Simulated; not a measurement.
# Sb2, a composed functional: a self-consistent calculation at fixed positions

Program: an electronic-structure code (development build), plane waves with its own PAW datasets. The system is an isolated atom, molecule or cluster in a periodic box.

## Input

Lengths are in Å, energies in eV and positions fractional. Keys for the starting density, mixing and convergence are left out.

```yaml
crystal:
  lattice:
    - [10.652387, 0.0, 0.0]
    - [0.0, 11.052422, 0.0]
    - [0.0, 0.0, 9.502608]
  atoms:
    - { symbol: Sb, position: [0.698175, 0.923146, 0.410884] }
    - { symbol: Sb, position: [0.822107, 0.129359, 0.381217] }
kpoints:
  mp_grid: { grid: [1, 1, 1], shift: [0.0, 0.0, 0.0] }
magnetization:
  spin_polarized: false
scf:
  occupations: { method: gaussian, width: 0.0149 }
  lower_state_search: "off"
hamiltonian:
  pseudopotentials: { kind: paw }
  xc:
    exchange: { pbe: { weight: 1.0, kappa: 1.005, mu: 0.1451 } }
    correlation: { pbe: { weight: 1.0, beta: 0.0705 } }
basis:
  ecutwfc: 420
```

## Result

- Free energy: -12834.1637 eV per cell, -6417.0818 eV per atom (its zero depends on the PAW datasets)
- Energy extrapolated to zero smearing: -12834.1637 eV per cell
- Valence electrons: 30
- k-points at the start of the run: 1
- Spin: not polarised

Electrons near each atom are the smooth valence density's integral over a sphere (radii in Å: Sb 1.40). The spheres may overlap, only waves up to 11 Å⁻¹ are summed, and the values aren't ionic charges.

| Atom | Electrons |
|---|---|
| Sb 1 | 12.94 |
| Sb 2 | 12.94 |

Long-wave Fourier components of the smooth valence density, as its integral over the cell times exp(-iG·r), in electrons:

| h k l | d, Å | Re | Im |
|---|---|---|---|
| 0 1 0 | 11.052 | 22.5 | -3.75 |
| 1 0 0 | 10.652 | 1.68 | 26.3 |
| 0 0 1 | 9.503 | -22.2 | -17.0 |
| 1 1 0 | 7.670 | 3.16 | 13.6 |
| 1 -1 0 | 7.670 | -2.65 | 26.1 |
| 0 1 1 | 7.205 | -20.1 | -10.7 |
| 0 1 -1 | 7.205 | -13.5 | 14.5 |
| 1 0 1 | 7.091 | 14.2 | -21.2 |
| 1 0 -1 | 7.091 | -15.5 | -17.8 |
| 1 1 1 | 5.968 | 6.19 | -13.7 |
| 1 1 -1 | 5.968 | -8.50 | -7.00 |
| 1 -1 1 | 5.968 | 16.4 | -17.5 |
| 1 -1 -1 | 5.968 | -13.2 | -21.4 |
| 0 2 0 | 5.526 | 6.56 | -2.24 |

This state isn't known to be the ground state.
